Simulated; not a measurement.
# Al2O2Cl2, PBE0: a self-consistent calculation at fixed positions

Program: an electronic-structure code (development build), plane waves with its own PAW datasets. The cell is strained, with displaced atoms. It was generated, and needn't be a real material.

## Input

Lengths are in Å, energies in eV and positions fractional. Keys for the starting density, mixing and convergence are left out.

```yaml
crystal:
  lattice:
    - [3.65912, -0.013844, -0.005121]
    - [-0.013806, 3.655018, 0.006975]
    - [-0.01085, 0.014819, 7.793955]
  atoms:
    - { symbol: Al, position: [0.994155, 0.514352, 0.058638] }
    - { symbol: Al, position: [0.488859, 0.97867, 0.926629] }
    - { symbol: O, position: [0.972552, 0.013586, 0.945036] }
    - { symbol: O, position: [0.500829, 0.501642, 0.060137] }
    - { symbol: Cl, position: [0.013209, 0.005948, 0.298235] }
    - { symbol: Cl, position: [0.489464, 0.519469, 0.703592] }
kpoints:
  mp_grid: { grid: [3, 3, 1], shift: [0, 0, 0] }
magnetization:
  spin_polarized: false
scf:
  occupations: { method: methfessel_paxton, width: 0.0777 }
hamiltonian:
  pseudopotentials: { kind: paw }
  xc: pbe0
basis:
  ecutwfc: 420
```

## Result

The hybrid ran on the mesh above. Its free energy and density were then corrected to a 5×5×3 mesh, by adding the change that a PBE run showed between the two meshes.

- Free energy: -4378.7083 eV per cell, -729.7847 eV per atom (its zero depends on the PAW datasets)
- Valence electrons: 32
- k-points at the start of the run: 5
- Spin: not polarised

Electrons near each atom are the smooth valence density's integral over a sphere (radii in Å: Al 1.40, O 0.95, Cl 1.28). The spheres may overlap, only waves up to 11 Å⁻¹ are summed, and the values aren't ionic charges.

| Atom | Electrons |
|---|---|
| Al 1 | 3.04 |
| Al 2 | 3.00 |
| O 3 | 5.89 |
| O 4 | 5.86 |
| Cl 5 | 6.22 |
| Cl 6 | 6.23 |

Long-wave Fourier components of the smooth valence density, as its integral over the cell times exp(-iG·r), in electrons:

| h k l | d, Å | Re | Im |
|---|---|---|---|
| 0 0 1 | 7.794 | 11.0 | -0.05 |
| 0 0 2 | 3.897 | 0.98 | 0.01 |
| 1 0 0 | 3.659 | -0.07 | 0.23 |
| 0 1 0 | 3.655 | 0.03 | 0.22 |
| 1 0 -1 | 3.316 | 0.25 | 5.67 |
| 0 1 1 | 3.314 | -0.54 | -4.14 |
| 1 0 1 | 3.309 | -0.38 | -3.70 |
| 0 1 -1 | 3.304 | 0.44 | 3.54 |
| 1 0 -2 | 2.671 | 0.61 | -7.24 |
| 0 1 2 | 2.671 | 0.65 | 8.57 |
| 1 0 2 | 2.664 | -0.21 | 9.11 |
| 0 1 -2 | 2.661 | -0.33 | -9.33 |
| 0 0 3 | 2.598 | 8.10 | -0.24 |
| 1 -1 0 | 2.596 | 13.4 | 1.51 |

This state isn't known to be the ground state.
